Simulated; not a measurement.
# Pr2Se8Si2K2, PBE: a self-consistent calculation at fixed positions

Program: an electronic-structure code (development build), plane waves with its own PAW datasets. The cell is a known structure type with other elements put in, then strained and with its atoms displaced. It was generated, and needn't be a real material.

## Input

Lengths are in Å, energies in eV and positions fractional. Keys for the starting density, mixing and convergence are left out.

```yaml
crystal:
  lattice:
    - [6.848849, 0.208771, 0.049399]
    - [0.214351, 6.879625, 0.014743]
    - [-2.747252, -0.067669, 8.212345]
  atoms:
    - { symbol: Pr, position: [0.194225, 0.011748, 0.541158] }
    - { symbol: Pr, position: [0.755185, 0.568628, 0.450156] }
    - { symbol: Se, position: [0.034575, 0.251471, 0.280715] }
    - { symbol: Se, position: [0.018676, 0.78195, 0.727235] }
    - { symbol: Se, position: [0.001402, 0.26348, 0.698347] }
    - { symbol: Se, position: [0.944861, 0.767227, 0.278684] }
    - { symbol: Se, position: [0.440119, 0.528443, 0.158249] }
    - { symbol: Se, position: [0.586674, 0.014124, 0.827814] }
    - { symbol: Se, position: [0.600001, 0.089829, 0.419242] }
    - { symbol: Se, position: [0.441282, 0.577737, 0.584522] }
    - { symbol: Si, position: [0.196601, 0.536203, 0.366706] }
    - { symbol: Si, position: [0.808513, 0.046603, 0.714132] }
    - { symbol: K, position: [0.233917, 0.029766, 0.076234] }
    - { symbol: K, position: [0.750812, 0.506327, 0.93054] }
kpoints:
  mp_grid: { grid: [3, 3, 3], shift: [0.5, 0.0, 0.5] }
magnetization:
  spin_polarized: false
scf:
  occupations: { method: fermi_dirac }
  lower_state_search: "off"
hamiltonian:
  pseudopotentials: { kind: paw }
  xc: pbe
basis:
  ecutwfc: 420
```

## Result

- Free energy: -61981.0359 eV per cell, -4427.2169 eV per atom (its zero depends on the PAW datasets)
- Energy extrapolated to zero smearing: -61980.5232 eV per cell
- Valence electrons: 180
- k-points at the start of the run: 14
- Spin: not polarised

Electrons near each atom are the smooth valence density's integral over a sphere (radii in Å: Pr 1.40, Se 1.40, Si 1.40, K 1.40). The spheres may overlap, only waves up to 11 Å⁻¹ are summed, and the values aren't ionic charges.

| Atom | Electrons |
|---|---|
| Pr 1 | 10.49 |
| Pr 2 | 10.50 |
| Se 3 | 15.17 |
| Se 4 | 15.25 |
| Se 5 | 15.37 |
| Se 6 | 15.23 |
| Se 7 | 14.96 |
| Se 8 | 15.24 |
| Se 9 | 14.96 |
| Se 10 | 15.28 |
| Si 11 | 3.70 |
| Si 12 | 4.18 |
| K 13 | 7.84 |
| K 14 | 7.82 |

Long-wave Fourier components of the smooth valence density, as its integral over the cell times exp(-iG·r), in electrons:

| h k l | d, Å | Re | Im |
|---|---|---|---|
| 0 0 1 | 8.232 | -33.6 | 0.32 |
| 0 1 0 | 6.870 | 3.56 | 2.33 |
| 1 0 0 | 6.502 | 12.2 | 6.15 |
| 1 0 -1 | 6.106 | -0.63 | -2.28 |
| 0 1 1 | 5.284 | -3.55 | 15.4 |
| 0 1 -1 | 5.265 | 1.27 | -15.1 |
| 1 1 0 | 4.870 | 6.40 | -4.93 |
| 1 1 -1 | 4.690 | -5.08 | -1.10 |
| 1 -1 0 | 4.588 | 11.5 | 0.19 |
| 1 0 1 | 4.472 | -11.3 | -0.90 |
| 1 -1 -1 | 4.447 | 3.03 | 13.5 |
| 0 0 2 | 4.116 | -26.9 | -1.92 |
| 1 0 -2 | 4.099 | -6.43 | -0.78 |
| 1 1 1 | 3.824 | -2.18 | 0.05 |

This state isn't known to be the ground state.
